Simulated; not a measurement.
# InNHo3, PBE: a self-consistent calculation at fixed positions

Program: an electronic-structure code (development build), plane waves with its own PAW datasets. The cell matches entry 1533899 of the Crystallography Open Database, at 0.993 times its volume per atom.

## Input

Lengths are in Å, energies in eV and positions fractional. Keys for the starting density, mixing and convergence are left out.

```yaml
crystal:
  lattice:
    - [4.749994, 0.0, 0.0]
    - [0.0, 4.749994, 0.0]
    - [0.0, 0.0, 4.749994]
  atoms:
    - { symbol: In, position: [0.0, 0.0, 0.0] }
    - { symbol: "N", position: [0.5, 0.5, 0.5] }
    - { symbol: Ho, position: [0.5, 0.5, 0.0] }
    - { symbol: Ho, position: [0.0, 0.5, 0.5] }
    - { symbol: Ho, position: [0.5, 0.0, 0.5] }
kpoints:
  mp_grid: { grid: [4, 4, 4], shift: [0.5, 0.5, 0.5] }
magnetization:
  spin_polarized: false
scf:
  occupations: { method: fermi_dirac }
  lower_state_search: "off"
hamiltonian:
  pseudopotentials: { kind: paw }
  xc: pbe
basis:
  ecutwfc: 420
```

## Result

- Free energy: -39937.1094 eV per cell, -7987.4219 eV per atom (its zero depends on the PAW datasets)
- Energy extrapolated to zero smearing: -39936.1493 eV per cell
- Valence electrons: 81
- k-points at the start of the run: 4
- Spin: not polarised

Electrons near each atom are the smooth valence density's integral over a sphere (radii in Å: In 1.40, N 1.02, Ho 1.40). The spheres may overlap, only waves up to 11 Å⁻¹ are summed, and the values aren't ionic charges.

| Atom | Electrons |
|---|---|
| In 1 | 11.58 |
| N 2 | 4.88 |
| Ho 3 | 19.06 |
| Ho 4 | 19.06 |
| Ho 5 | 19.06 |

Long-wave Fourier components of the smooth valence density, as its integral over the cell times exp(-iG·r), in electrons:

| h k l | d, Å | Re | Im |
|---|---|---|---|
| 0 0 1 | 4.750 | -11.3 | 0.00 |
| 0 1 0 | 4.750 | -11.3 | 0.00 |
| 1 0 0 | 4.750 | -11.3 | 0.00 |
| 0 1 1 | 3.359 | -2.44 | 0.00 |
| 0 1 -1 | 3.359 | -2.44 | 0.00 |
| 1 0 1 | 3.359 | -2.44 | 0.00 |
| 1 0 -1 | 3.359 | -2.44 | 0.00 |
| 1 1 0 | 3.359 | -2.44 | 0.00 |
| 1 -1 0 | 3.359 | -2.44 | 0.00 |
| 1 1 1 | 2.742 | 41.8 | 0.00 |
| 1 1 -1 | 2.742 | 41.8 | 0.00 |
| 1 -1 1 | 2.742 | 41.8 | 0.00 |
| 1 -1 -1 | 2.742 | 41.8 | 0.00 |
| 0 0 2 | 2.375 | 42.5 | 0.00 |

This state isn't known to be the ground state.
